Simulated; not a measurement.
# S2LaNa, a composed functional: a self-consistent calculation at fixed positions

Program: an electronic-structure code (development build), plane waves with its own PAW datasets. The cell is a known structure type with other elements put in, at an estimated volume. It was generated, and needn't be a real material.

## Input

Lengths are in Å, energies in eV and positions fractional. Keys for the starting density, mixing and convergence are left out.

```yaml
crystal:
  lattice:
    - [4.041547, 0.0, 0.0]
    - [-2.020774, 3.500087, 0.0]
    - [-2.020774, 1.166696, 6.926538]
  atoms:
    - { symbol: S, position: [0.23718, 0.76282, 0.71154] }
    - { symbol: S, position: [0.76282, 0.23718, 0.28846] }
    - { symbol: La, position: [0.5, 0.5, 0.5] }
    - { symbol: Na, position: [0.0, 0.0, 0.0] }
kpoints:
  mp_grid: { grid: [5, 5, 3], shift: [0.5, 0.5, 0.0] }
magnetization:
  spin_polarized: false
scf:
  occupations: { method: fermi_dirac }
  lower_state_search: "off"
hamiltonian:
  pseudopotentials: { kind: paw }
  xc:
    exchange: { pbe: { weight: 1.0, kappa: 1.189, mu: 0.119 } }
    correlation: pbesol
basis:
  ecutwfc: 420
```

## Result

- Free energy: -9410.8121 eV per cell, -2352.7030 eV per atom (its zero depends on the PAW datasets)
- Energy extrapolated to zero smearing: -9410.8121 eV per cell
- Valence electrons: 32
- k-points at the start of the run: 24
- Spin: not polarised

Electrons near each atom are the smooth valence density's integral over a sphere (radii in Å: S 1.32, La 1.40, Na 1.40). The spheres may overlap, only waves up to 11 Å⁻¹ are summed, and the values aren't ionic charges.

| Atom | Electrons |
|---|---|
| S 1 | 5.42 |
| S 2 | 5.42 |
| La 3 | 8.34 |
| Na 4 | 8.18 |

Long-wave Fourier components of the smooth valence density, as its integral over the cell times exp(-iG·r), in electrons:

| h k l | d, Å | Re | Im |
|---|---|---|---|
| 0 0 1 | 6.926 | -3.07 | 0.00 |
| 0 0 2 | 3.463 | 6.12 | 0.00 |
| 1 0 0 | 3.451 | 2.59 | 0.00 |
| 0 1 0 | 3.451 | 2.59 | 0.00 |
| 1 -1 -1 | 3.451 | 2.59 | 0.00 |
| 1 0 -1 | 3.317 | 5.40 | 0.00 |
| 0 1 1 | 3.317 | 5.40 | 0.00 |
| 1 -1 0 | 3.317 | 5.40 | 0.00 |
| 1 0 1 | 2.903 | 15.2 | 0.00 |
| 1 -1 -2 | 2.903 | 15.2 | 0.00 |
| 0 1 -1 | 2.903 | 15.2 | 0.00 |
| 0 1 2 | 2.677 | 4.77 | 0.00 |
| 1 0 -2 | 2.677 | 4.77 | 0.00 |
| 1 -1 1 | 2.677 | 4.77 | 0.00 |

This state isn't known to be the ground state.
